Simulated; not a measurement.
# H4Ge4Sr4Ga4, a composed functional: a self-consistent calculation at fixed positions

Program: an electronic-structure code (development build), plane waves with its own PAW datasets. The cell is strained, with displaced atoms. It was generated, and needn't be a real material.

## Input

Lengths are in Å, energies in eV and positions fractional. Keys for the starting density, mixing and convergence are left out.

```yaml
crystal:
  lattice:
    - [4.231812, -0.07805, -4.989659]
    - [-4.263783, 7.255586, 0.087376]
    - [2.209709, 3.732313, 5.126287]
  atoms:
    - { symbol: H, position: [0.386132, 0.542315, 0.298093] }
    - { symbol: H, position: [0.360532, 0.020323, 0.27413] }
    - { symbol: H, position: [0.875835, 0.272219, 0.78924] }
    - { symbol: H, position: [0.864038, 0.774722, 0.795745] }
    - { symbol: Ge, position: [0.448161, 0.887076, 0.879498] }
    - { symbol: Ge, position: [0.419004, 0.401109, 0.86886] }
    - { symbol: Ge, position: [0.91173, 0.12814, 0.376875] }
    - { symbol: Ge, position: [0.951466, 0.66055, 0.407106] }
    - { symbol: Sr, position: [0.011073, 0.981993, 0.04235] }
    - { symbol: Sr, position: [0.023818, 0.510566, 0.981834] }
    - { symbol: Sr, position: [0.484567, 0.736023, 0.504962] }
    - { symbol: Sr, position: [0.522059, 0.255854, 0.50709] }
    - { symbol: Ga, position: [0.072046, 0.385004, 0.595048] }
    - { symbol: Ga, position: [0.013629, 0.85956, 0.585286] }
    - { symbol: Ga, position: [0.572926, 0.625117, 0.098048] }
    - { symbol: Ga, position: [0.554785, 0.146565, 0.097465] }
kpoints:
  mp_grid: { grid: [3, 3, 3], shift: [0.0, 0.5, 0.5] }
magnetization:
  spin_polarized: false
scf:
  occupations: { method: fermi_dirac }
  lower_state_search: "off"
hamiltonian:
  pseudopotentials: { kind: paw }
  xc: { exchange: rpw86, correlation: none }
basis:
  ecutwfc: 420
```

## Result

- Free energy: -46413.0146 eV per cell, -2900.8134 eV per atom (its zero depends on the PAW datasets)
- Energy extrapolated to zero smearing: -46413.0115 eV per cell
- Valence electrons: 152
- k-points at the start of the run: 14
- Spin: not polarised

Electrons near each atom are the smooth valence density's integral over a sphere (radii in Å: H 0.66, Ge 1.40, Sr 1.40, Ga 1.40). The spheres may overlap, only waves up to 11 Å⁻¹ are summed, and the values aren't ionic charges.

| Atom | Electrons |
|---|---|
| H 1 | 0.70 |
| H 2 | 0.72 |
| H 3 | 0.69 |
| H 4 | 0.71 |
| Ge 5 | 12.99 |
| Ge 6 | 13.22 |
| Ge 7 | 13.10 |
| Ge 8 | 13.29 |
| Sr 9 | 8.07 |
| Sr 10 | 8.05 |
| Sr 11 | 8.10 |
| Sr 12 | 8.03 |
| Ga 13 | 12.20 |
| Ga 14 | 12.34 |
| Ga 15 | 12.19 |
| Ga 16 | 12.14 |

Long-wave Fourier components of the smooth valence density, as its integral over the cell times exp(-iG·r), in electrons:

| h k l | d, Å | Re | Im |
|---|---|---|---|
| 0 1 0 | 7.705 | -2.24 | 4.47 |
| 0 0 1 | 6.071 | -2.65 | 0.66 |
| 1 0 0 | 5.860 | 0.38 | 1.87 |
| 1 -1 0 | 5.377 | 2.66 | 1.37 |
| 0 1 1 | 5.375 | -1.01 | -8.82 |
| 1 -1 -1 | 5.301 | 3.63 | 1.82 |
| 1 0 -1 | 5.033 | -57.3 | 1.61 |
| 0 1 -1 | 4.330 | 1.15 | 3.76 |
| 1 1 0 | 4.176 | 1.38 | 11.2 |
| 1 -2 -1 | 3.911 | 4.34 | 0.28 |
| 0 2 0 | 3.853 | -3.58 | 0.26 |
| 1 0 1 | 3.701 | -20.6 | -7.48 |
| 1 -2 0 | 3.682 | -16.9 | -10.1 |
| 0 2 1 | 3.633 | -23.1 | 2.76 |

This state isn't known to be the ground state.
